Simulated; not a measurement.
# Cs2Er2Zn2Se6, r2SCAN +U: a self-consistent calculation at fixed positions

Program: an electronic-structure code (development build), plane waves with its own PAW datasets. The cell is a known structure type with other elements put in, at an estimated volume. It was generated, and needn't be a real material.

## Input

Lengths are in Å, energies in eV and positions fractional. Keys for the starting density, mixing and convergence are left out.

```yaml
crystal:
  lattice:
    - [4.154251, 0.0, 0.0]
    - [2.077126, -7.958091, 0.0]
    - [0.0, 0.0, -10.988701]
  atoms:
    - { symbol: Cs, position: [0.74476, 0.51048, 0.75] }
    - { symbol: Cs, position: [0.25524, 0.48952, 0.25] }
    - { symbol: Er, position: [0.0, 0.0, 0.0] }
    - { symbol: Er, position: [0.0, 0.0, 0.5] }
    - { symbol: Zn, position: [0.46023, 0.07954, 0.75] }
    - { symbol: Zn, position: [0.53977, 0.92046, 0.25] }
    - { symbol: Se, position: [0.37794, 0.24412, 0.94475] }
    - { symbol: Se, position: [0.62206, 0.75588, 0.44475] }
    - { symbol: Se, position: [0.62206, 0.75588, 0.05525] }
    - { symbol: Se, position: [0.37794, 0.24412, 0.55525] }
    - { symbol: Se, position: [0.05881, 0.88238, 0.75] }
    - { symbol: Se, position: [0.94119, 0.11762, 0.25] }
kpoints:
  mp_grid: { grid: [5, 3, 2], shift: [0.5, 0.5, 0.0] }
magnetization:
  spin_polarized: false
scf:
  occupations: { method: cold, width: 0.02 }
hamiltonian:
  pseudopotentials: { kind: paw }
  xc: r2scan
  hubbard:
    projectors: all-electron-ortho-atomic
    sites: [{ species: Er, l: f, u_eff: 7.33 }]
basis:
  ecutwfc: 500
```

## Result

- Free energy: -75099.8369 eV per cell, -6258.3197 eV per atom (its zero depends on the PAW datasets)
- Energy extrapolated to zero smearing: -75099.8371 eV per cell
- Valence electrons: 182
- k-points at the start of the run: 16
- Spin: not polarised

Electrons near each atom are the smooth valence density's integral over a sphere (radii in Å: Cs 1.40, Er 1.40, Zn 1.40, Se 1.40). The spheres may overlap, only waves up to 11 Å⁻¹ are summed, and the values aren't ionic charges.

| Atom | Electrons |
|---|---|
| Cs 1 | 6.69 |
| Cs 2 | 6.69 |
| Er 3 | 19.96 |
| Er 4 | 19.96 |
| Zn 5 | 11.22 |
| Zn 6 | 11.22 |
| Se 7 | 15.04 |
| Se 8 | 15.04 |
| Se 9 | 15.04 |
| Se 10 | 15.04 |
| Se 11 | 15.10 |
| Se 12 | 15.10 |

Eigenvalues of the Hubbard occupation matrices (for one spin):

- Er 3 4f: 0.00 0.88 0.99 0.99 1.00 1.00 1.00
- Er 4 4f: 0.00 0.88 0.99 0.99 1.00 1.00 1.00

Long-wave Fourier components of the smooth valence density, as its integral over the cell times exp(-iG·r), in electrons:

| h k l | d, Å | Re | Im |
|---|---|---|---|
| 0 1 0 | 7.958 | 70.0 | 0.00 |
| 0 1 1 | 6.445 | 9.76 | 0.00 |
| 0 1 -1 | 6.445 | -9.76 | 0.00 |
| 0 0 2 | 5.494 | 19.7 | 0.00 |
| 0 1 2 | 4.521 | 10.4 | 0.00 |
| 0 1 -2 | 4.521 | 10.4 | 0.00 |
| 1 0 0 | 4.020 | 2.05 | 0.00 |
| 1 1 0 | 4.020 | 2.05 | 0.00 |
| 0 2 0 | 3.979 | 4.85 | 0.00 |
| 1 0 1 | 3.775 | 16.7 | 0.00 |
| 1 0 -1 | 3.775 | -16.7 | 0.00 |
| 1 1 1 | 3.775 | -16.7 | 0.00 |
| 1 1 -1 | 3.775 | 16.7 | 0.00 |
| 0 2 1 | 3.741 | -6.64 | 0.00 |

This state isn't known to be the ground state.
